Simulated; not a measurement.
# Rb2Cl10Ge4, r2SCAN: a self-consistent calculation at fixed positions

Program: an electronic-structure code (development build), plane waves with its own PAW datasets. The cell is a known structure type with other elements put in, at an estimated volume. It was generated, and needn't be a real material.

## Input

Lengths are in Å, energies in eV and positions fractional. Keys for the starting density, mixing and convergence are left out.

```yaml
crystal:
  lattice:
    - [0.0, 7.770705, 0.0]
    - [7.770705, 0.0, 0.0]
    - [3.885353, 3.885353, -6.698884]
  atoms:
    - { symbol: Rb, position: [0.25, 0.25, 0.5] }
    - { symbol: Rb, position: [0.75, 0.75, 0.5] }
    - { symbol: Cl, position: [0.0, 0.0, 0.0] }
    - { symbol: Cl, position: [0.5, 0.5, 0.0] }
    - { symbol: Ge, position: [0.658, 0.158, 0.0] }
    - { symbol: Ge, position: [0.158, 0.342, 0.0] }
    - { symbol: Ge, position: [0.342, 0.842, 0.0] }
    - { symbol: Ge, position: [0.842, 0.658, 0.0] }
    - { symbol: Cl, position: [0.028, 0.528, 0.27] }
    - { symbol: Cl, position: [0.528, 0.702, 0.27] }
    - { symbol: Cl, position: [0.702, 0.202, 0.27] }
    - { symbol: Cl, position: [0.202, 0.028, 0.27] }
    - { symbol: Cl, position: [0.472, 0.298, 0.73] }
    - { symbol: Cl, position: [0.972, 0.472, 0.73] }
    - { symbol: Cl, position: [0.798, 0.972, 0.73] }
    - { symbol: Cl, position: [0.298, 0.798, 0.73] }
kpoints:
  mp_grid: { grid: [3, 3, 3], shift: [0.0, 0.0, 0.0] }
magnetization:
  spin_polarized: false
scf:
  occupations: { method: fermi_dirac }
  lower_state_search: "off"
hamiltonian:
  pseudopotentials: { kind: paw }
  xc: r2scan
basis:
  ecutwfc: 500
```

## Result

- Free energy: -34621.1465 eV per cell, -2163.8217 eV per atom (its zero depends on the PAW datasets)
- Energy extrapolated to zero smearing: -34621.1465 eV per cell
- Valence electrons: 144
- k-points at the start of the run: 6
- Spin: not polarised

Electrons near each atom are the smooth valence density's integral over a sphere (radii in Å: Rb 1.40, Cl 1.28, Ge 1.40). The spheres may overlap, only waves up to 11 Å⁻¹ are summed, and the values aren't ionic charges.

| Atom | Electrons |
|---|---|
| Rb 1 | 7.46 |
| Rb 2 | 7.46 |
| Cl 3 | 6.20 |
| Cl 4 | 6.20 |
| Ge 5 | 12.19 |
| Ge 6 | 12.19 |
| Ge 7 | 12.19 |
| Ge 8 | 12.19 |
| Cl 9 | 6.17 |
| Cl 10 | 6.17 |
| Cl 11 | 6.17 |
| Cl 12 | 6.17 |
| Cl 13 | 6.17 |
| Cl 14 | 6.17 |
| Cl 15 | 6.17 |
| Cl 16 | 6.17 |

Long-wave Fourier components of the smooth valence density, as its integral over the cell times exp(-iG·r), in electrons:

| h k l | d, Å | Re | Im |
|---|---|---|---|
| 0 0 1 | 6.699 | 41.3 | 0.00 |
| 1 1 1 | 5.495 | -1.61 | 0.00 |
| 1 -1 0 | 5.495 | -1.61 | 0.00 |
| 1 1 0 | 4.248 | -13.6 | 0.00 |
| 1 1 2 | 4.248 | -13.6 | 0.00 |
| 1 -1 1 | 4.248 | -13.6 | 0.00 |
| 1 -1 -1 | 4.248 | -13.6 | 0.00 |
| 0 2 1 | 3.885 | -14.1 | 0.00 |
| 2 0 1 | 3.885 | -14.1 | 0.00 |
| 1 2 1 | 3.364 | 14.4 | 0.00 |
| 1 2 2 | 3.364 | 14.4 | 0.00 |
| 1 -2 -1 | 3.364 | -14.4 | 0.00 |
| 2 1 1 | 3.364 | -14.4 | 0.00 |
| 2 1 2 | 3.364 | -14.4 | 0.00 |

This state isn't known to be the ground state.
